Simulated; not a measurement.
# PbF2, PBE with spin-orbit coupling: a self-consistent calculation at fixed positions

Program: an electronic-structure code (development build), plane waves with its own PAW datasets. The cell is a known structure type with other elements put in, then strained and with its atoms displaced. It was generated, and needn't be a real material.

## Input

Lengths are in Å, energies in eV and positions fractional. Keys for the starting density, mixing and convergence are left out.

```yaml
crystal:
  lattice:
    - [-0.021349, 2.889036, 2.877665]
    - [2.759891, 0.0312, 2.825116]
    - [2.846915, 2.923511, -0.055824]
  atoms:
    - { symbol: Pb, position: [0.001327, 0.028078, 0.958853] }
    - { symbol: F, position: [0.237546, 0.28021, 0.248454] }
    - { symbol: F, position: [0.713365, 0.758895, 0.772783] }
kpoints:
  mp_grid: { grid: [5, 6, 5], shift: [0.0, 0.0, 0.5] }
magnetization:
  noncollinear: true
  spin_orbit: true
scf:
  occupations: { method: fermi_dirac, width: 0.0179 }
hamiltonian:
  pseudopotentials: { kind: paw_fr }
  xc: pbe
basis:
  ecutwfc: 420
```

## Result

- Free energy: -13562.6833 eV per cell, -4520.8944 eV per atom (its zero depends on the PAW datasets)
- Energy extrapolated to zero smearing: -13562.6833 eV per cell
- Valence electrons: 28
- k-points at the start of the run: 76
- Spin: spinor wavefunctions, with every site's spin moment under 0.01 μB

Electrons near each atom are the smooth valence density's integral over a sphere (radii in Å: Pb 1.40, F 0.96). The spheres may overlap, only waves up to 11 Å⁻¹ are summed, and the values aren't ionic charges.

| Atom | Electrons |
|---|---|
| Pb 1 | 11.87 |
| F 2 | 6.70 |
| F 3 | 6.71 |

Long-wave Fourier components of the smooth valence density, as its integral over the cell times exp(-iG·r), in electrons:

| h k l | d, Å | Re | Im |
|---|---|---|---|
| 0 0 1 | 3.372 | 8.96 | 2.02 |
| 1 0 0 | 3.318 | 7.36 | -0.18 |
| 1 1 1 | 3.284 | 8.91 | 0.56 |
| 0 1 0 | 3.236 | 7.18 | -1.31 |
| 1 0 1 | 2.890 | -3.81 | 0.83 |
| 1 1 0 | 2.878 | -3.63 | -1.64 |
| 0 1 1 | 2.812 | -3.48 | 2.57 |
| 1 0 -1 | 2.051 | 12.3 | 0.59 |
| 0 1 -1 | 2.040 | 12.1 | -2.33 |
| 1 1 2 | 2.039 | 12.3 | 0.63 |
| 2 1 1 | 2.039 | 12.5 | 1.25 |
| 1 -1 0 | 1.993 | 11.9 | 2.89 |
| 1 2 1 | 1.974 | 11.9 | -1.66 |
| 1 0 2 | 1.756 | 2.39 | 1.61 |

This state isn't known to be the ground state.
